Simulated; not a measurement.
# Fe3Th, PBE: a self-consistent calculation at fixed positions

Program: an electronic-structure code (development build), plane waves with its own PAW datasets. The cell is a known structure type with other elements put in, at an estimated volume, with no exact symmetry. It was generated, and needn't be a real material.

## Input

Lengths are in Å, energies in eV and positions fractional. Keys for the starting density, mixing and convergence are left out.

```yaml
crystal:
  lattice:
    - [4.377254, 0.093442, -0.000933]
    - [0.093442, 4.305573, 0.027855]
    - [-0.000933, 0.027855, 4.194471]
  atoms:
    - { symbol: Fe, position: [0.9839, 0.482907, 0.511551], spin: 3.8, spin_axis: [0.0, 0.0, 1.0] }
    - { symbol: Fe, position: [0.501947, 0.007259, 0.513138], spin: 3.8, spin_axis: [0.86603, 0.0, -0.5] }
    - { symbol: Fe, position: [0.506532, 0.524557, 0.015085], spin: 3.8, spin_axis: [-0.86603, 0.0, -0.5] }
    - { symbol: Th, position: [0.989663, 0.995401, 0.9787] }
kpoints:
  mp_grid: { grid: [4, 4, 4], shift: [0.5, 0.5, 0.5] }
magnetization:
  noncollinear: true
  spin_orbit: false
scf:
  occupations: { method: gaussian, width: 0.097 }
hamiltonian:
  pseudopotentials: { kind: paw }
  xc: pbe
basis:
  ecutwfc: 420
```

## Result

The moments were held by a constraint that the input above leaves out: spin_locking {"lock_directions": true}.

- Free energy: -26672.6162 eV per cell, -6668.1540 eV per atom (its zero depends on the PAW datasets)
- Energy extrapolated to zero smearing: -26672.5969 eV per cell
- Valence electrons: 60
- k-points at the start of the run: 32
- Spin: spinor wavefunctions
- Total spin moment of the cell: about (-0.1, 0.0, -0.2) μB

Electrons near each atom are the smooth valence density's integral over a sphere (radii in Å: Fe 1.40, Th 1.40). The spheres may overlap, only waves up to 11 Å⁻¹ are summed, and the values aren't ionic charges. The spin moments are the program's own, under a smooth weight round each atom that overlaps its neighbours', so an atom can show some of a neighbour's spin and they needn't add up to the total.

| Atom | Electrons | Spin moment (x, y, z), μB |
|---|---|---|
| Fe 1 | 15.32 | 0.00, 0.00, 2.14 |
| Fe 2 | 15.29 | 1.90, 0.00, -1.10 |
| Fe 3 | 15.25 | -2.00, 0.00, -1.16 |
| Th 4 | 8.64 | -0.01, 0.00, -0.01 |

Long-wave Fourier components of the smooth valence density, as the integral over the cell of the density times exp(-iG·r), in electrons:

| h k l | d, Å | Re | Im |
|---|---|---|---|
| 1 0 0 | 4.374 | -6.72 | 2.54 |
| 0 1 0 | 4.302 | -6.49 | 0.21 |
| 0 0 1 | 4.194 | -6.85 | 1.70 |
| 1 1 0 | 3.135 | -7.52 | -3.65 |
| 1 0 -1 | 3.029 | -7.44 | -2.06 |
| 1 0 1 | 3.026 | -7.62 | 0.91 |
| 0 1 1 | 3.023 | -7.20 | 5.34 |
| 1 -1 0 | 3.003 | -7.70 | 1.14 |
| 0 1 -1 | 2.984 | -7.80 | 1.91 |
| 1 1 1 | 2.522 | 32.3 | -2.42 |
| 1 1 -1 | 2.501 | 32.3 | 1.94 |
| 1 -1 -1 | 2.453 | 31.9 | 3.65 |
| 1 -1 1 | 2.431 | 31.8 | -0.73 |
| 2 0 0 | 2.187 | 28.5 | 1.09 |
